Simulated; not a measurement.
# Ga2, a composed functional: a self-consistent calculation at fixed positions

Program: an electronic-structure code (development build), plane waves with its own PAW datasets. The system is an isolated atom, molecule or cluster in a periodic box.

## Input

Lengths are in Å, energies in eV and positions fractional. Keys for the starting density, mixing and convergence are left out.

```yaml
crystal:
  lattice:
    - [10.271658, 0.0, 0.0]
    - [0.0, 11.19728, 0.0]
    - [0.0, 0.0, 11.438448]
  atoms:
    - { symbol: Ga, position: [0.915207, 0.367951, 0.355688] }
    - { symbol: Ga, position: [0.719358, 0.169117, 0.269658] }
kpoints:
  mp_grid: { grid: [1, 1, 1], shift: [0.0, 0.0, 0.0] }
magnetization:
  spin_polarized: false
scf:
  occupations: { method: fermi_dirac, width: 0.0686 }
  lower_state_search: "off"
hamiltonian:
  pseudopotentials: { kind: paw }
  xc: { exchange: r2scan, correlation: pbe }
basis:
  ecutwfc: 500
```

## Result

- Free energy: -7574.1664 eV per cell, -3787.0832 eV per atom (its zero depends on the PAW datasets)
- Energy extrapolated to zero smearing: -7574.1597 eV per cell
- Valence electrons: 26
- k-points at the start of the run: 1
- Spin: not polarised

Electrons near each atom are the smooth valence density's integral over a sphere (radii in Å: Ga 1.40). The spheres may overlap, only waves up to 11 Å⁻¹ are summed, and the values aren't ionic charges.

| Atom | Electrons |
|---|---|
| Ga 1 | 11.53 |
| Ga 2 | 11.53 |

Long-wave Fourier components of the smooth valence density, as its integral over the cell times exp(-iG·r), in electrons:

| h k l | d, Å | Re | Im |
|---|---|---|---|
| 0 0 1 | 11.438 | -9.31 | -22.4 |
| 0 1 0 | 11.197 | -2.35 | -20.1 |
| 1 0 0 | 10.272 | 8.31 | 18.5 |
| 0 1 1 | 8.002 | -13.1 | 7.33 |
| 0 1 -1 | 8.002 | 22.0 | 6.27 |
| 1 0 1 | 7.643 | 10.3 | -11.0 |
| 1 0 -1 | 7.643 | -22.8 | 0.66 |
| 1 1 0 | 7.569 | 6.46 | -3.86 |
| 1 -1 0 | 7.569 | -23.2 | 7.33 |
| 1 1 1 | 6.312 | -0.95 | -0.70 |
| 1 1 -1 | 6.312 | 1.90 | 13.0 |
| 1 -1 1 | 6.312 | 14.7 | 17.5 |
| 1 -1 -1 | 6.312 | 1.98 | -22.6 |
| 0 0 2 | 5.719 | -14.0 | 14.0 |

This state isn't known to be the ground state.
